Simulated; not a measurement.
# Ti4Ca2O8, a composed functional: a self-consistent calculation at fixed positions

Program: an electronic-structure code (development build), plane waves with its own PAW datasets. The cell matches entry 1008153 of the Crystallography Open Database, at 1.021 times its volume per atom.

## Input

Lengths are in Å, energies in eV and positions fractional. Keys for the starting density, mixing and convergence are left out.

```yaml
crystal:
  lattice:
    - [-4.89697496, 0.0, 1.57879238]
    - [0.0, -10.04466376, 0.0]
    - [4.89697496, 0.0, 1.57879238]
  atoms:
    - { symbol: Ti, position: [0.874, 0.935, 0.126] }
    - { symbol: Ti, position: [0.126, 0.065, 0.874] }
    - { symbol: Ti, position: [0.874, 0.565, 0.126] }
    - { symbol: Ti, position: [0.126, 0.435, 0.874] }
    - { symbol: Ca, position: [0.616, 0.75, 0.384] }
    - { symbol: Ca, position: [0.384, 0.25, 0.616] }
    - { symbol: O, position: [0.5, 0.0, 0.5] }
    - { symbol: O, position: [0.5, 0.5, 0.5] }
    - { symbol: O, position: [0.94, 0.75, 0.06] }
    - { symbol: O, position: [0.06, 0.25, 0.94] }
    - { symbol: O, position: [0.764, 0.1, 0.236] }
    - { symbol: O, position: [0.236, 0.9, 0.764] }
    - { symbol: O, position: [0.764, 0.4, 0.236] }
    - { symbol: O, position: [0.236, 0.6, 0.764] }
kpoints:
  mp_grid: { grid: [6, 2, 6], shift: [0.5, 0.0, 0.5] }
magnetization:
  spin_polarized: false
scf:
  occupations: { method: fermi_dirac }
  lower_state_search: "off"
hamiltonian:
  pseudopotentials: { kind: paw }
  xc:
    exchange: { pbe: { weight: 1.0, kappa: 1.088, mu: 0.2784 } }
    correlation: pbe
basis:
  ecutwfc: 420
```

## Result

- Free energy: -18354.7989 eV per cell, -1311.0571 eV per atom (its zero depends on the PAW datasets)
- Energy extrapolated to zero smearing: -18354.6960 eV per cell
- Valence electrons: 116
- k-points at the start of the run: 24
- Spin: not polarised

Electrons near each atom are the smooth valence density's integral over a sphere (radii in Å: Ti 1.40, Ca 1.40, O 0.95). The spheres may overlap, only waves up to 11 Å⁻¹ are summed, and the values aren't ionic charges.

| Atom | Electrons |
|---|---|
| Ti 1 | 11.54 |
| Ti 2 | 11.54 |
| Ti 3 | 11.54 |
| Ti 4 | 11.54 |
| Ca 5 | 8.61 |
| Ca 6 | 8.61 |
| O 7 | 5.74 |
| O 8 | 5.74 |
| O 9 | 5.77 |
| O 10 | 5.77 |
| O 11 | 5.77 |
| O 12 | 5.77 |
| O 13 | 5.77 |
| O 14 | 5.77 |

Long-wave Fourier components of the smooth valence density, as its integral over the cell times exp(-iG·r), in electrons:

| h k l | d, Å | Re | Im |
|---|---|---|---|
| 0 2 0 | 5.022 | 17.7 | 0.00 |
| 1 0 -1 | 4.897 | -1.40 | 0.00 |
| 1 1 -1 | 4.402 | -5.18 | 0.00 |
| 1 -1 -1 | 4.402 | 5.18 | 0.00 |
| 1 2 -1 | 3.506 | -5.02 | 0.00 |
| 1 -2 -1 | 3.506 | -5.02 | 0.00 |
| 0 0 1 | 3.005 | 13.2 | 0.00 |
| 1 0 0 | 3.005 | 13.2 | 0.00 |
| 0 1 1 | 2.879 | 8.04 | 0.00 |
| 0 1 -1 | 2.879 | -8.04 | 0.00 |
| 1 1 0 | 2.879 | -8.04 | 0.00 |
| 1 -1 0 | 2.879 | 8.04 | 0.00 |
| 1 3 -1 | 2.764 | -27.3 | 0.00 |
| 1 -3 -1 | 2.764 | 27.3 | 0.00 |

This state isn't known to be the ground state.
